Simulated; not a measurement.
# Ta6Cu2C4, PBE with spin-orbit coupling: a self-consistent calculation at fixed positions

Program: an electronic-structure code (development build), plane waves with its own PAW datasets. The cell is a known structure type with other elements put in, then strained and with its atoms displaced. It was generated, and needn't be a real material.

## Input

Lengths are in Å, energies in eV and positions fractional. Keys for the starting density, mixing and convergence are left out.

```yaml
crystal:
  lattice:
    - [2.969216, 0.002043, -0.000762]
    - [-1.482838, 2.57177, 0.001568]
    - [-0.004717, 0.008485, 18.388157]
  atoms:
    - { symbol: Ta, position: [0.663774, 0.340244, 0.633803] }
    - { symbol: Ta, position: [0.348501, 0.640933, 0.139562] }
    - { symbol: Ta, position: [0.604304, 0.303114, 0.866926] }
    - { symbol: Ta, position: [0.315232, 0.709043, 0.354249] }
    - { symbol: Ta, position: [0.956851, 0.040003, 0.500695] }
    - { symbol: Ta, position: [0.966856, 0.015355, 0.986148] }
    - { symbol: Cu, position: [0.066031, 0.024575, 0.745938] }
    - { symbol: Cu, position: [0.064327, 0.99788, 0.244911] }
    - { symbol: C, position: [0.314556, 0.626805, 0.570056] }
    - { symbol: C, position: [0.642056, 0.282708, 0.064818] }
    - { symbol: C, position: [0.310169, 0.639368, 0.936239] }
    - { symbol: C, position: [0.627155, 0.290211, 0.433756] }
kpoints:
  mp_grid: { grid: [7, 7, 1], shift: [0.5, 0.5, 0.0] }
magnetization:
  noncollinear: true
  spin_orbit: true
scf:
  occupations: { method: fermi_dirac, width: 0.0134 }
hamiltonian:
  pseudopotentials: { kind: paw_fr }
  xc: pbe
basis:
  ecutwfc: 420
```

## Result

- Free energy: -73982.4043 eV per cell, -6165.2004 eV per atom (its zero depends on the PAW datasets)
- Energy extrapolated to zero smearing: -73982.4022 eV per cell
- Valence electrons: 132
- k-points at the start of the run: 25
- Spin: spinor wavefunctions, with every site's spin moment under 0.01 μB

Electrons near each atom are the smooth valence density's integral over a sphere (radii in Å: Ta 1.40, Cu 1.40, C 1.06). The spheres may overlap, only waves up to 11 Å⁻¹ are summed, and the values aren't ionic charges.

| Atom | Electrons |
|---|---|
| Ta 1 | 11.88 |
| Ta 2 | 11.61 |
| Ta 3 | 11.82 |
| Ta 4 | 11.52 |
| Ta 5 | 12.28 |
| Ta 6 | 12.62 |
| Cu 7 | 18.68 |
| Cu 8 | 18.98 |
| C 9 | 4.46 |
| C 10 | 4.11 |
| C 11 | 4.76 |
| C 12 | 4.28 |

Long-wave Fourier components of the smooth valence density, as its integral over the cell times exp(-iG·r), in electrons:

| h k l | d, Å | Re | Im |
|---|---|---|---|
| 0 0 1 | 18.388 | 0.59 | 0.28 |
| 0 0 2 | 9.194 | -10.6 | -0.49 |
| 0 0 3 | 6.129 | 0.43 | 6.21 |
| 0 0 4 | 4.597 | 14.8 | 5.83 |
| 0 0 5 | 3.678 | -1.38 | 5.20 |
| 0 0 6 | 3.065 | -11.6 | -0.51 |
| 0 0 7 | 2.627 | -1.54 | -1.42 |
| 1 0 0 | 2.573 | 18.8 | -10.3 |
| 0 1 0 | 2.573 | 24.5 | -4.99 |
| 1 -1 0 | 2.570 | 21.5 | -5.57 |
| 1 0 1 | 2.549 | -11.4 | -1.27 |
| 1 0 -1 | 2.549 | 8.74 | -0.73 |
| 0 1 1 | 2.548 | 13.5 | -0.07 |
| 0 1 -1 | 2.548 | -13.8 | 0.38 |

This state isn't known to be the ground state.
